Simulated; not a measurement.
# CeP2Pt2, PBE +U: a self-consistent calculation at fixed positions

Program: an electronic-structure code (development build), plane waves with its own PAW datasets. The cell is a known structure type with other elements put in, then strained and with its atoms displaced. It was generated, and needn't be a real material.

## Input

Lengths are in Å, energies in eV and positions fractional. Keys for the starting density, mixing and convergence are left out.

```yaml
crystal:
  lattice:
    - [-0.001246, 4.139212, -0.010913]
    - [4.141878, -0.001246, -0.006126]
    - [2.077668, 2.082078, -4.970172]
  atoms:
    - { symbol: Ce, position: [0.985976, 0.993781, 0.986029] }
    - { symbol: P, position: [0.393839, 0.396128, 0.204612] }
    - { symbol: P, position: [0.623979, 0.609441, 0.713743] }
    - { symbol: Pt, position: [0.776062, 0.235705, 0.49359] }
    - { symbol: Pt, position: [0.217592, 0.696736, 0.501585] }
kpoints:
  mp_grid: { grid: [5, 5, 4], shift: [0.0, 0.5, 0.5] }
magnetization:
  spin_polarized: false
scf:
  occupations: { method: fermi_dirac, width: 0.1008 }
hamiltonian:
  pseudopotentials: { kind: paw }
  xc: pbe
  hubbard:
    projectors: all-electron-ortho-atomic
    sites: [{ species: P, l: p, u_eff: 6.42 }]
basis:
  ecutwfc: 420
```

## Result

- Free energy: -33127.8541 eV per cell, -6625.5708 eV per atom (its zero depends on the PAW datasets)
- Energy extrapolated to zero smearing: -33127.7537 eV per cell
- Valence electrons: 58
- k-points at the start of the run: 50
- Spin: not polarised

Electrons near each atom are the smooth valence density's integral over a sphere (radii in Å: Ce 1.40, P 1.39, Pt 1.40). The spheres may overlap, only waves up to 11 Å⁻¹ are summed, and the values aren't ionic charges.

| Atom | Electrons |
|---|---|
| Ce 1 | 9.33 |
| P 2 | 4.93 |
| P 3 | 5.37 |
| Pt 4 | 17.34 |
| Pt 5 | 17.37 |

Eigenvalues of the Hubbard occupation matrices (for one spin):

- P 2 3p: 0.49 0.68 0.69
- P 3 3p: 0.52 0.66 0.66

Long-wave Fourier components of the smooth valence density, as its integral over the cell times exp(-iG·r), in electrons:

| h k l | d, Å | Re | Im |
|---|---|---|---|
| 0 0 1 | 4.962 | -21.2 | 0.33 |
| 1 0 1 | 3.827 | -1.40 | 0.29 |
| 0 1 1 | 3.826 | 5.49 | 0.58 |
| 0 1 0 | 3.818 | -0.92 | -0.39 |
| 1 0 0 | 3.813 | 7.13 | 0.88 |
| 1 -1 0 | 2.929 | -13.2 | 4.16 |
| 1 1 1 | 2.927 | -12.3 | -3.48 |
| 1 0 2 | 2.591 | 7.29 | 1.78 |
| 0 1 2 | 2.588 | 3.57 | 1.31 |
| 0 1 -1 | 2.581 | 7.38 | 0.00 |
| 1 0 -1 | 2.577 | 0.91 | -0.52 |
| 1 1 2 | 2.527 | 19.7 | 5.36 |
| 1 -1 1 | 2.524 | 21.0 | -2.74 |
| 1 -1 -1 | 2.520 | 20.8 | -3.81 |

This state isn't known to be the ground state.
